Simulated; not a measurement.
# O5Cr2Ga2, r2SCAN +U: a self-consistent calculation at fixed positions

Program: an electronic-structure code (development build), plane waves with its own PAW datasets. The cell is a crystal's, with a point defect. It was generated, and needn't be a real material.

## Input

Lengths are in Å, energies in eV and positions fractional. Keys for the starting density, mixing and convergence are left out.

```yaml
crystal:
  lattice:
    - [2.463716, 4.03977, 0.108714]
    - [-2.208778, 3.892581, 0.108566]
    - [-0.084836, -2.521656, 4.507809]
  atoms:
    - { symbol: O, position: [0.569539, 0.983484, 0.728101] }
    - { symbol: O, position: [0.167235, 0.586791, 0.724495] }
    - { symbol: O, position: [0.951652, 0.203164, 0.714446] }
    - { symbol: O, position: [0.795162, 0.451653, 0.289178] }
    - { symbol: O, position: [0.019018, 0.805146, 0.25666] }
    - { symbol: Cr, position: [0.362135, 0.386829, 0.104772] }
    - { symbol: Cr, position: [0.634502, 0.619961, 0.885709] }
    - { symbol: Ga, position: [0.151058, 0.176437, 0.460655] }
    - { symbol: Ga, position: [0.826818, 0.831807, 0.509739] }
kpoints:
  mp_grid: { grid: [5, 5, 4], shift: [0.0, 0.0, 0.0] }
magnetization:
  spin_polarized: true
scf:
  occupations: { method: fermi_dirac }
hamiltonian:
  pseudopotentials: { kind: paw }
  xc: r2scan
  hubbard:
    projectors: all-electron-ortho-atomic
    sites: [{ species: Cr, l: d, u_eff: 4.89 }]
basis:
  ecutwfc: 500
```

## Result

- Free energy: -17181.9647 eV per cell, -1909.1072 eV per atom (its zero depends on the PAW datasets)
- Energy extrapolated to zero smearing: -17181.9623 eV per cell
- Valence electrons: 84
- k-points at the start of the run: 51
- Spin: collinear
- Total spin moment of the cell: about 0.0 μB

Electrons near each atom are the smooth valence density's integral over a sphere (radii in Å: O 0.95, Cr 1.40, Ga 1.40). The spheres may overlap, only waves up to 11 Å⁻¹ are summed, and the values aren't ionic charges. The spin moments are the program's own, from other spheres that don't overlap.

| Atom | Electrons | Spin moment, μB |
|---|---|---|
| O 1 | 5.96 | 0.00 |
| O 2 | 6.03 | -0.05 |
| O 3 | 5.97 | 0.04 |
| O 4 | 6.13 | 0.01 |
| O 5 | 5.94 | 0.01 |
| Cr 6 | 13.48 | -2.90 |
| Cr 7 | 13.70 | 2.82 |
| Ga 8 | 14.56 | 0.00 |
| Ga 9 | 15.63 | 0.00 |

Long-wave Fourier components of the smooth valence density, as its integral over the cell times exp(-iG·r), in electrons:

| h k l | d, Å | Re | Im |
|---|---|---|---|
| 0 0 1 | 4.575 | -7.83 | 4.00 |
| 1 0 0 | 3.988 | 6.04 | 4.18 |
| 0 1 0 | 3.791 | -7.23 | 1.68 |
| 1 1 -1 | 3.748 | 1.81 | 5.00 |
| 1 1 0 | 3.510 | -9.53 | 1.53 |
| 1 0 -1 | 3.502 | -14.2 | 2.69 |
| 0 1 -1 | 3.357 | -13.0 | -3.20 |
| 1 0 1 | 2.675 | -25.0 | -6.45 |
| 0 1 1 | 2.617 | -22.3 | 4.01 |
| 1 1 -2 | 2.525 | -30.5 | 0.50 |
| 2 1 -1 | 2.361 | 23.5 | -2.65 |
| 1 -1 0 | 2.333 | 23.2 | 2.72 |
| 1 1 1 | 2.315 | 13.1 | -1.37 |
| 0 0 2 | 2.288 | 0.24 | 1.12 |

This state isn't known to be the ground state.
